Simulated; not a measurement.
# Os2Y4, r2SCAN: a self-consistent calculation at fixed positions

Program: an electronic-structure code (development build), plane waves with its own PAW datasets. The cell is a known structure type with other elements put in, at an estimated volume. It was generated, and needn't be a real material.

## Input

Lengths are in Å, energies in eV and positions fractional. Keys for the starting density, mixing and convergence are left out.

```yaml
crystal:
  lattice:
    - [5.97768444, 0.0, 0.0]
    - [0.0, 5.97768444, 0.0]
    - [0.0, 0.0, 4.22912884]
  atoms:
    - { symbol: Os, position: [0.0, 0.0, 0.0] }
    - { symbol: Os, position: [0.5, 0.5, 0.5] }
    - { symbol: "Y", position: [0.3081, 0.3081, 0.0] }
    - { symbol: "Y", position: [0.1919, 0.8081, 0.5] }
    - { symbol: "Y", position: [0.6919, 0.6919, 0.0] }
    - { symbol: "Y", position: [0.8081, 0.1919, 0.5] }
kpoints:
  mp_grid: { grid: [3, 3, 4], shift: [0.5, 0.5, 0.0] }
magnetization:
  spin_polarized: false
scf:
  occupations: { method: methfessel_paxton, width: 0.0473 }
  lower_state_search: "off"
hamiltonian:
  pseudopotentials: { kind: paw }
  xc: r2scan
basis:
  ecutwfc: 500
```

## Result

- Free energy: -38233.7639 eV per cell, -6372.2940 eV per atom (its zero depends on the PAW datasets)
- Energy extrapolated to zero smearing: -38233.7643 eV per cell
- Valence electrons: 76
- k-points at the start of the run: 9
- Spin: not polarised

Electrons near each atom are the smooth valence density's integral over a sphere (radii in Å: Os 1.40, Y 1.40). The spheres may overlap, only waves up to 11 Å⁻¹ are summed, and the values aren't ionic charges.

| Atom | Electrons |
|---|---|
| Os 1 | 15.33 |
| Os 2 | 15.33 |
| Y 3 | 9.14 |
| Y 4 | 9.14 |
| Y 5 | 9.14 |
| Y 6 | 9.14 |

Long-wave Fourier components of the smooth valence density, as its integral over the cell times exp(-iG·r), in electrons:

| h k l | d, Å | Re | Im |
|---|---|---|---|
| 1 1 0 | 4.227 | 28.0 | 0.00 |
| 1 -1 0 | 4.227 | 28.0 | 0.00 |
| 0 1 1 | 3.453 | 12.4 | 0.00 |
| 0 1 -1 | 3.453 | 12.4 | 0.00 |
| 1 0 1 | 3.453 | 12.4 | 0.00 |
| 1 0 -1 | 3.453 | 12.4 | 0.00 |
| 1 1 1 | 2.990 | -18.2 | 0.00 |
| 1 1 -1 | 2.990 | -18.2 | 0.00 |
| 1 -1 1 | 2.990 | 18.2 | 0.00 |
| 1 -1 -1 | 2.990 | 18.2 | 0.00 |
| 0 2 0 | 2.989 | 2.65 | 0.00 |
| 2 0 0 | 2.989 | 2.65 | 0.00 |
| 1 2 0 | 2.673 | 11.4 | 0.00 |
| 1 -2 0 | 2.673 | -11.4 | 0.00 |

This state isn't known to be the ground state.
